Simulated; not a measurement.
# Sb8, r2SCANh: a self-consistent calculation at fixed positions

Program: an electronic-structure code (development build), plane waves with its own PAW datasets. The cell is strained, with displaced atoms. It was generated, and needn't be a real material.

## Input

Lengths are in Å, energies in eV and positions fractional. Keys for the starting density, mixing and convergence are left out.

```yaml
crystal:
  lattice:
    - [6.282018, -0.034054, -0.038662]
    - [-0.034054, 6.291859, 0.051583]
    - [-0.038662, 0.051583, 6.301911]
  atoms:
    - { symbol: Sb, position: [0.970918, 0.982729, 0.015437] }
    - { symbol: Sb, position: [0.992719, 0.54908, 0.015528] }
    - { symbol: Sb, position: [0.490359, 0.985428, 0.001241] }
    - { symbol: Sb, position: [0.487318, 0.001997, 0.502834] }
    - { symbol: Sb, position: [0.509006, 0.494267, 0.994057] }
    - { symbol: Sb, position: [0.491522, 0.527687, 0.509761] }
    - { symbol: Sb, position: [0.042709, 0.996494, 0.498277] }
    - { symbol: Sb, position: [0.977415, 0.466996, 0.536016] }
kpoints:
  mp_grid: { grid: [2, 2, 2], shift: [0, 0, 0] }
magnetization:
  spin_polarized: false
scf:
  occupations: { method: cold, width: 0.0259 }
hamiltonian:
  pseudopotentials: { kind: paw }
  xc: r2scanh
basis:
  ecutwfc: 500
```

## Result

The hybrid ran on the mesh above. Its free energy and density were then corrected to a 3×3×3 mesh, by adding the change that an r2SCAN run showed between the two meshes.

- Free energy: -51991.7485 eV per cell, -6498.9686 eV per atom (its zero depends on the PAW datasets)
- Valence electrons: 120
- k-points at the start of the run: 8
- Spin: not polarised

Electrons near each atom are the smooth valence density's integral over a sphere (radii in Å: Sb 1.40). The spheres may overlap, only waves up to 11 Å⁻¹ are summed, and the values aren't ionic charges.

| Atom | Electrons |
|---|---|
| Sb 1 | 13.05 |
| Sb 2 | 13.04 |
| Sb 3 | 12.97 |
| Sb 4 | 13.02 |
| Sb 5 | 12.97 |
| Sb 6 | 12.97 |
| Sb 7 | 13.02 |
| Sb 8 | 12.97 |

Long-wave Fourier components of the smooth valence density, as its integral over the cell times exp(-iG·r), in electrons:

| h k l | d, Å | Re | Im |
|---|---|---|---|
| 0 0 1 | 6.301 | 0.23 | 1.65 |
| 0 1 0 | 6.291 | 0.94 | 5.72 |
| 1 0 0 | 6.281 | -0.71 | -0.43 |
| 0 1 1 | 4.489 | 0.59 | 1.86 |
| 1 0 -1 | 4.476 | 0.59 | 6.54 |
| 1 -1 0 | 4.469 | -0.06 | -4.81 |
| 1 0 1 | 4.422 | 0.37 | 4.47 |
| 1 1 0 | 4.421 | 0.29 | -4.51 |
| 0 1 -1 | 4.416 | -1.16 | 9.11 |
| 1 -1 -1 | 3.680 | 1.49 | -0.91 |
| 1 1 1 | 3.624 | 0.91 | 10.2 |
| 1 1 -1 | 3.614 | -1.84 | 12.8 |
| 1 -1 1 | 3.611 | 0.40 | -3.98 |
| 0 0 2 | 3.151 | 72.1 | -8.28 |

This state isn't known to be the ground state.
